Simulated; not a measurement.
# Sc2Co4, r2SCAN: a self-consistent calculation at fixed positions

Program: an electronic-structure code (development build), plane waves with its own PAW datasets. The cell is a known structure type with other elements put in, at an estimated volume. It was generated, and needn't be a real material.

## Input

Lengths are in Å, energies in eV and positions fractional. Keys for the starting density, mixing and convergence are left out.

```yaml
crystal:
  lattice:
    - [0.0, 3.48043, 3.48043]
    - [3.48043, 0.0, 3.48043]
    - [3.48043, 3.48043, 0.0]
  atoms:
    - { symbol: Sc, position: [0.0, 0.0, 0.0] }
    - { symbol: Sc, position: [0.25, 0.25, 0.25] }
    - { symbol: Co, position: [0.625, 0.625, 0.625] }
    - { symbol: Co, position: [0.125, 0.625, 0.625] }
    - { symbol: Co, position: [0.625, 0.625, 0.125] }
    - { symbol: Co, position: [0.625, 0.125, 0.625] }
kpoints:
  mp_grid: { grid: [5, 5, 5], shift: [0.0, 0.0, 0.0] }
magnetization:
  spin_polarized: false
scf:
  occupations: { method: fermi_dirac, width: 0.0269 }
  lower_state_search: "off"
hamiltonian:
  pseudopotentials: { kind: paw }
  xc: r2scan
basis:
  ecutwfc: 500
```

## Result

- Free energy: -24807.9505 eV per cell, -4134.6584 eV per atom (its zero depends on the PAW datasets)
- Energy extrapolated to zero smearing: -24807.9423 eV per cell
- Valence electrons: 90
- k-points at the start of the run: 10
- Spin: not polarised

Electrons near each atom are the smooth valence density's integral over a sphere (radii in Å: Sc 1.40, Co 1.39). The spheres may overlap, only waves up to 11 Å⁻¹ are summed, and the values aren't ionic charges.

| Atom | Electrons |
|---|---|
| Sc 1 | 9.48 |
| Sc 2 | 9.48 |
| Co 3 | 16.98 |
| Co 4 | 16.98 |
| Co 5 | 16.98 |
| Co 6 | 16.98 |

Long-wave Fourier components of the smooth valence density, as its integral over the cell times exp(-iG·r), in electrons:

| h k l | d, Å | Re | Im |
|---|---|---|---|
| 0 1 0 | 4.019 | -12.4 | 12.4 |
| 1 0 0 | 4.019 | -12.4 | 12.4 |
| 1 1 1 | 4.019 | -12.4 | -12.4 |
| 0 0 1 | 4.019 | -12.4 | 12.4 |
| 1 1 2 | 2.461 | 10.3 | 0.00 |
| 1 2 1 | 2.461 | 10.3 | 0.00 |
| 1 -1 0 | 2.461 | 10.3 | 0.00 |
| 2 1 1 | 2.461 | 10.3 | 0.00 |
| 0 1 -1 | 2.461 | 10.3 | 0.00 |
| 1 0 -1 | 2.461 | 10.3 | 0.00 |
| 1 2 2 | 2.099 | 18.4 | -18.4 |
| 1 -1 1 | 2.099 | 18.4 | -18.4 |
| 1 -1 -1 | 2.099 | 18.4 | 18.4 |
| 2 1 2 | 2.099 | 18.4 | -18.4 |

This state isn't known to be the ground state.
